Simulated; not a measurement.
# Zn2O2, PBE with spin-orbit coupling: a self-consistent calculation at fixed positions

Program: an electronic-structure code (development build), plane waves with its own PAW datasets. The cell matches entry 2300113 of the Crystallography Open Database, at 1.048 times its volume per atom.

## Input

Lengths are in Å, energies in eV and positions fractional. Keys for the starting density, mixing and convergence are left out.

```yaml
crystal:
  lattice:
    - [3.28490578, 0.0, 0.0]
    - [-1.64245289, 2.84481251, 0.0]
    - [0.0, 0.0, 5.25836813]
  atoms:
    - { symbol: Zn, position: [0.3333, 0.6667, 0.0] }
    - { symbol: Zn, position: [0.6666, 0.3333, 0.5] }
    - { symbol: O, position: [0.3333, 0.6667, 0.3821] }
    - { symbol: O, position: [0.6666, 0.3333, 0.8821] }
kpoints:
  mp_grid: { grid: [6, 6, 4], shift: [0.0, 0.0, 0.0] }
magnetization:
  noncollinear: true
  spin_orbit: true
scf:
  occupations: { method: fermi_dirac, width: 0.033 }
hamiltonian:
  pseudopotentials: { kind: paw_fr }
  xc: pbe
basis:
  ecutwfc: 420
```

## Result

- Free energy: -7773.8261 eV per cell, -1943.4565 eV per atom (its zero depends on the PAW datasets)
- Energy extrapolated to zero smearing: -7773.8261 eV per cell
- Valence electrons: 36
- k-points at the start of the run: 39
- Spin: spinor wavefunctions, with every site's spin moment under 0.01 μB

Electrons near each atom are the smooth valence density's integral over a sphere (radii in Å: Zn 1.40, O 0.95). The spheres may overlap, only waves up to 11 Å⁻¹ are summed, and the values aren't ionic charges.

| Atom | Electrons |
|---|---|
| Zn 1 | 11.69 |
| Zn 2 | 11.69 |
| O 3 | 5.69 |
| O 4 | 5.69 |

Long-wave Fourier components of the smooth valence density, as its integral over the cell times exp(-iG·r), in electrons:

| h k l | d, Å | Re | Im |
|---|---|---|---|
| 0 1 0 | 2.845 | -12.5 | 0.00 |
| 1 0 0 | 2.845 | -12.5 | 0.00 |
| 1 -1 0 | 2.845 | -12.5 | 0.00 |
| 0 0 2 | 2.629 | 16.4 | 8.16 |
| 0 1 1 | 2.502 | 4.57 | 8.14 |
| 0 1 -1 | 2.502 | -4.57 | 8.14 |
| 1 0 1 | 2.502 | -4.57 | -8.14 |
| 1 0 -1 | 2.502 | 4.57 | -8.14 |
| 1 -1 1 | 2.502 | 4.57 | 8.14 |
| 1 -1 -1 | 2.502 | -4.57 | 8.14 |
| 0 1 2 | 1.931 | -6.55 | -2.81 |
| 0 1 -2 | 1.931 | -6.55 | 2.81 |
| 1 0 2 | 1.931 | -6.55 | -2.82 |
| 1 0 -2 | 1.931 | -6.55 | 2.81 |

This state isn't known to be the ground state.
